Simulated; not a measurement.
# TiCaSe2, PBE with spin-orbit coupling: a self-consistent calculation at fixed positions

Program: an electronic-structure code (development build), plane waves with its own PAW datasets. The cell is a known structure type with other elements put in, at an estimated volume. It was generated, and needn't be a real material.

## Input

Lengths are in Å, energies in eV and positions fractional. Keys for the starting density, mixing and convergence are left out.

```yaml
crystal:
  lattice:
    - [1.849768, 3.203891, 0.0]
    - [-1.849768, 3.203891, 0.0]
    - [-1.849768, 1.06796, 7.31589]
  atoms:
    - { symbol: Ti, position: [0.0, 0.0, 0.0] }
    - { symbol: Ca, position: [0.5, 0.0, 0.5] }
    - { symbol: Se, position: [0.274, 0.452, 0.822] }
    - { symbol: Se, position: [0.726, 0.548, 0.178] }
kpoints:
  mp_grid: { grid: [6, 6, 3], shift: [0.0, 0.5, 0.5] }
magnetization:
  noncollinear: true
  spin_orbit: true
scf:
  occupations: { method: gaussian, width: 0.0528 }
hamiltonian:
  pseudopotentials: { kind: paw_fr }
  xc: pbe
basis:
  ecutwfc: 420
```

## Result

- Free energy: -15259.5812 eV per cell, -3814.8953 eV per atom (its zero depends on the PAW datasets)
- Energy extrapolated to zero smearing: -15259.5777 eV per cell
- Valence electrons: 54
- k-points at the start of the run: 33
- Spin: spinor wavefunctions, with every site's spin moment under 0.01 μB

Electrons near each atom are the smooth valence density's integral over a sphere (radii in Å: Ti 1.40, Ca 1.40, Se 1.40). The spheres may overlap, only waves up to 11 Å⁻¹ are summed, and the values aren't ionic charges.

| Atom | Electrons |
|---|---|
| Ti 1 | 11.20 |
| Ca 2 | 8.43 |
| Se 3 | 15.26 |
| Se 4 | 15.26 |

Long-wave Fourier components of the smooth valence density, as its integral over the cell times exp(-iG·r), in electrons:

| h k l | d, Å | Re | Im |
|---|---|---|---|
| 0 0 1 | 7.316 | 15.1 | 0.00 |
| 0 0 2 | 3.658 | -0.33 | 0.00 |
| 1 0 0 | 3.170 | -1.56 | 0.00 |
| 0 1 1 | 3.170 | -1.57 | 0.00 |
| 1 1 0 | 3.170 | -1.56 | 0.00 |
| 1 0 -1 | 3.075 | -8.06 | 0.00 |
| 0 1 0 | 3.075 | -8.07 | 0.00 |
| 1 1 1 | 3.075 | -8.06 | 0.00 |
| 0 1 2 | 2.767 | 29.0 | 0.00 |
| 1 0 1 | 2.767 | 29.0 | 0.00 |
| 1 1 -1 | 2.767 | 29.0 | 0.00 |
| 1 0 -2 | 2.588 | -11.9 | 0.00 |
| 0 1 -1 | 2.588 | -11.9 | 0.00 |
| 1 1 2 | 2.588 | -11.9 | 0.00 |

A later search on this cell and these settings reached a state 3.6 meV per atom lower, so the state above isn't the ground state.
